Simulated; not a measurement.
# B2Fe2O6, PBE: a self-consistent calculation at fixed positions

Program: an electronic-structure code (development build), plane waves with its own PAW datasets. The cell is strained, with displaced atoms. It was generated, and needn't be a real material.

## Input

Lengths are in Å, energies in eV and positions fractional. Keys for the starting density, mixing and convergence are left out.

```yaml
crystal:
  lattice:
    - [2.332928, 3.907959, 0.048621]
    - [-2.33398, 3.908567, 0.001321]
    - [0.049748, -2.575397, 4.794601]
  atoms:
    - { symbol: B, position: [0.264939, 0.240992, 0.755162] }
    - { symbol: B, position: [0.760046, 0.766516, 0.276319] }
    - { symbol: Fe, position: [0.001007, 0.019118, 0.998047] }
    - { symbol: Fe, position: [0.542865, 0.477143, 0.520555] }
    - { symbol: O, position: [0.555273, 0.921123, 0.740218] }
    - { symbol: O, position: [0.253166, 0.553543, 0.736796] }
    - { symbol: O, position: [0.952556, 0.245537, 0.751607] }
    - { symbol: O, position: [0.42962, 0.058343, 0.254852] }
    - { symbol: O, position: [0.763544, 0.440616, 0.262443] }
    - { symbol: O, position: [0.044398, 0.764619, 0.239459] }
kpoints:
  mp_grid: { grid: [5, 5, 4], shift: [0.5, 0.5, 0.5] }
magnetization:
  spin_polarized: false
scf:
  occupations: { method: fermi_dirac }
  lower_state_search: "off"
hamiltonian:
  pseudopotentials: { kind: paw }
  xc: pbe
basis:
  ecutwfc: 420
```

## Result

- Free energy: -12678.3582 eV per cell, -1267.8358 eV per atom (its zero depends on the PAW datasets)
- Energy extrapolated to zero smearing: -12678.2098 eV per cell
- Valence electrons: 74
- k-points at the start of the run: 50
- Spin: not polarised

Electrons near each atom are the smooth valence density's integral over a sphere (radii in Å: B 1.15, Fe 1.40, O 0.95). The spheres may overlap, only waves up to 11 Å⁻¹ are summed, and the values aren't ionic charges.

| Atom | Electrons |
|---|---|
| B 1 | 4.71 |
| B 2 | 4.69 |
| Fe 3 | 16.22 |
| Fe 4 | 16.42 |
| O 5 | 5.82 |
| O 6 | 5.80 |
| O 7 | 5.88 |
| O 8 | 5.79 |
| O 9 | 5.80 |
| O 10 | 5.82 |

Long-wave Fourier components of the smooth valence density, as its integral over the cell times exp(-iG·r), in electrons:

| h k l | d, Å | Re | Im |
|---|---|---|---|
| 0 0 1 | 4.810 | -1.08 | 1.90 |
| 1 0 0 | 3.884 | 1.11 | 2.93 |
| 0 1 0 | 3.850 | 0.58 | -2.91 |
| 1 1 -1 | 3.760 | -0.09 | -1.63 |
| 0 1 -1 | 3.520 | 19.1 | 2.33 |
| 1 0 -1 | 3.467 | 18.9 | -1.32 |
| 1 1 0 | 3.455 | 18.0 | -4.01 |
| 1 0 1 | 2.713 | 25.7 | -5.07 |
| 0 1 1 | 2.667 | 25.1 | -1.54 |
| 1 1 -2 | 2.634 | 23.4 | 0.98 |
| 0 0 2 | 2.405 | -4.52 | -2.71 |
| 0 1 -2 | 2.354 | -0.79 | -5.27 |
| 1 1 1 | 2.336 | 0.93 | 1.65 |
| 1 -1 0 | 2.333 | 10.3 | -2.63 |

This state isn't known to be the ground state.
